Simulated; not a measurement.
# Mn2O12Mo2Ba4, PBE +U: a self-consistent calculation at fixed positions

Program: an electronic-structure code (development build), plane waves with its own PAW datasets. The cell matches entry 1533568 of the Crystallography Open Database, at 1.027 times its volume per atom.

## Input

Lengths are in Å, energies in eV and positions fractional. Keys for the starting density, mixing and convergence are left out.

```yaml
crystal:
  lattice:
    - [4.12091005, 8.24182009, 4.12091005]
    - [4.12091005, 0.0, 4.12091005]
    - [-4.12091005, 0.0, 4.12091005]
  atoms:
    - { symbol: Mn, position: [0.0, 0.0, 0.0], spin: 4.5 }
    - { symbol: Mn, position: [0.5, 0.0, 0.5], spin: -4.5 }
    - { symbol: O, position: [0.0, 0.2643, 0.7357] }
    - { symbol: O, position: [0.5, 0.2643, 0.2357] }
    - { symbol: O, position: [0.2643, 0.7357, 0.0] }
    - { symbol: O, position: [0.7643, 0.7357, 0.5] }
    - { symbol: O, position: [0.0, 0.7357, 0.2643] }
    - { symbol: O, position: [0.5, 0.7357, 0.7643] }
    - { symbol: O, position: [0.2357, 0.2643, 0.5] }
    - { symbol: O, position: [0.7357, 0.2643, 0.0] }
    - { symbol: O, position: [0.0, 0.2643, 0.2643] }
    - { symbol: O, position: [0.5, 0.2643, 0.7643] }
    - { symbol: O, position: [0.0, 0.7357, 0.7357] }
    - { symbol: O, position: [0.5, 0.7357, 0.2357] }
    - { symbol: Mo, position: [0.0, 0.5, 0.5], spin: 2.0 }
    - { symbol: Mo, position: [0.5, 0.5, 0.0], spin: -2.0 }
    - { symbol: Ba, position: [0.25, 0.25, 0.0] }
    - { symbol: Ba, position: [0.75, 0.25, 0.5] }
    - { symbol: Ba, position: [0.25, 0.75, 0.5] }
    - { symbol: Ba, position: [0.75, 0.75, 0.0] }
kpoints:
  mp_grid: { grid: [3, 4, 3], shift: [0.5, 0.5, 0.0] }
magnetization:
  spin_polarized: true
scf:
  occupations: { method: fermi_dirac }
hamiltonian:
  pseudopotentials: { kind: paw }
  xc: pbe
  hubbard: { projectors: atomic, sites: [{ species: Mn, l: d, u_eff: 2.19 }] }
basis:
  ecutwfc: 420
```

## Result

- Free energy: -48333.2997 eV per cell, -2416.6650 eV per atom (its zero depends on the PAW datasets)
- Energy extrapolated to zero smearing: -48333.2917 eV per cell
- Valence electrons: 170
- k-points at the start of the run: 12
- Spin: collinear
- Total spin moment of the cell: about 0.0 μB

Electrons near each atom are the smooth valence density's integral over a sphere (radii in Å: Mn 1.40, O 0.95, Mo 1.40, Ba 1.40). The spheres may overlap, only waves up to 11 Å⁻¹ are summed, and the values aren't ionic charges. The spin moments are the program's own, from other spheres that don't overlap.

| Atom | Electrons | Spin moment, μB |
|---|---|---|
| Mn 1 | 14.16 | 4.14 |
| Mn 2 | 14.16 | -4.14 |
| O 3 | 5.70 | 0.02 |
| O 4 | 5.70 | -0.02 |
| O 5 | 5.69 | 0.01 |
| O 6 | 5.69 | -0.01 |
| O 7 | 5.70 | 0.02 |
| O 8 | 5.70 | -0.02 |
| O 9 | 5.69 | -0.01 |
| O 10 | 5.69 | 0.01 |
| O 11 | 5.70 | 0.02 |
| O 12 | 5.70 | -0.02 |
| O 13 | 5.70 | 0.02 |
| O 14 | 5.70 | -0.02 |
| Mo 15 | 13.57 | 0.02 |
| Mo 16 | 13.57 | -0.02 |
| Ba 17 | 7.38 | 0.00 |
| Ba 18 | 7.38 | 0.00 |
| Ba 19 | 7.38 | 0.00 |
| Ba 20 | 7.38 | 0.00 |

Long-wave Fourier components of the smooth valence density, as its integral over the cell times exp(-iG·r), in electrons:

| h k l | d, Å | Re | Im |
|---|---|---|---|
| 1 0 -1 | 4.758 | -1.71 | 0.00 |
| 0 1 0 | 4.758 | -1.71 | 0.00 |
| 1 0 1 | 4.758 | -1.71 | 0.00 |
| 2 1 0 | 4.758 | -1.71 | 0.00 |
| 1 1 1 | 4.121 | 42.9 | 0.00 |
| 1 1 -1 | 4.121 | 42.9 | 0.00 |
| 2 0 0 | 4.121 | 42.9 | 0.00 |
| 0 0 2 | 2.914 | 30.6 | 0.00 |
| 2 2 0 | 2.914 | 30.6 | 0.00 |
| 1 -1 -1 | 2.914 | 30.6 | 0.00 |
| 3 1 1 | 2.914 | 30.6 | 0.00 |
| 3 1 -1 | 2.914 | 30.6 | 0.00 |
| 1 -1 1 | 2.914 | 30.6 | 0.00 |
| 0 1 2 | 2.485 | 7.64 | 0.00 |

This state isn't known to be the ground state.
